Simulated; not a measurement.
# RbHgF3, a composed functional: a self-consistent calculation at fixed positions

Program: an electronic-structure code (development build), plane waves with its own PAW datasets. The cell is strained, with displaced atoms. It was generated, and needn't be a real material.

## Input

Lengths are in Å, energies in eV and positions fractional. Keys for the starting density, mixing and convergence are left out.

```yaml
crystal:
  lattice:
    - [4.411826, 0.003169, 0.19352]
    - [0.003169, 4.392266, 0.025091]
    - [0.19352, 0.025091, 4.484831]
  atoms:
    - { symbol: Rb, position: [0.985124, 0.985143, 0.998421] }
    - { symbol: Hg, position: [0.468694, 0.510913, 0.496626] }
    - { symbol: F, position: [0.994452, 0.498833, 0.476413] }
    - { symbol: F, position: [0.505334, 0.005224, 0.514255] }
    - { symbol: F, position: [0.527639, 0.517568, 0.979434] }
kpoints:
  mp_grid: { grid: [3, 3, 3], shift: [0, 0, 0] }
magnetization:
  spin_polarized: false
scf:
  occupations: { method: cold, width: 0.0113 }
hamiltonian:
  pseudopotentials: { kind: paw }
  xc:
    exchange: pbe
    correlation: pbe
    exx: { coeff: 0.323, omega: 0.338 }
basis:
  ecutwfc: 420
```

## Result

The hybrid ran on the mesh above. Its free energy and density were then corrected to a 4×4×4 mesh, by adding the change that a PBE run showed between the two meshes.

- Free energy: -19513.5780 eV per cell, -3902.7156 eV per atom (its zero depends on the PAW datasets)
- Valence electrons: 50
- k-points at the start of the run: 14
- Spin: not polarised

Electrons near each atom are the smooth valence density's integral over a sphere (radii in Å: Rb 1.40, Hg 1.40, F 0.96). The spheres may overlap, only waves up to 11 Å⁻¹ are summed, and the values aren't ionic charges.

| Atom | Electrons |
|---|---|
| Rb 1 | 7.45 |
| Hg 2 | 18.54 |
| F 3 | 6.75 |
| F 4 | 6.75 |
| F 5 | 6.74 |

Long-wave Fourier components of the smooth valence density, as the integral over the cell of the density times exp(-iG·r), in electrons:

| h k l | d, Å | Re | Im |
|---|---|---|---|
| 0 0 1 | 4.472 | -16.0 | 0.18 |
| 1 0 0 | 4.399 | -15.7 | -0.94 |
| 0 1 0 | 4.392 | -16.0 | 2.08 |
| 1 0 1 | 3.282 | 11.9 | 1.86 |
| 0 1 1 | 3.151 | 11.6 | 1.33 |
| 0 1 -1 | 3.116 | 11.6 | -0.57 |
| 1 1 0 | 3.109 | 11.2 | 1.00 |
| 1 -1 0 | 3.107 | 11.1 | 2.86 |
| 1 0 -1 | 3.008 | 11.2 | 5.15 |
| 1 1 1 | 2.640 | 7.53 | -1.62 |
| 1 -1 1 | 2.618 | 7.98 | -2.35 |
| 1 -1 -1 | 2.490 | 7.50 | -3.68 |
| 1 1 -1 | 2.474 | 6.87 | -2.95 |
| 0 0 2 | 2.236 | 24.8 | 2.11 |

This state isn't known to be the ground state.
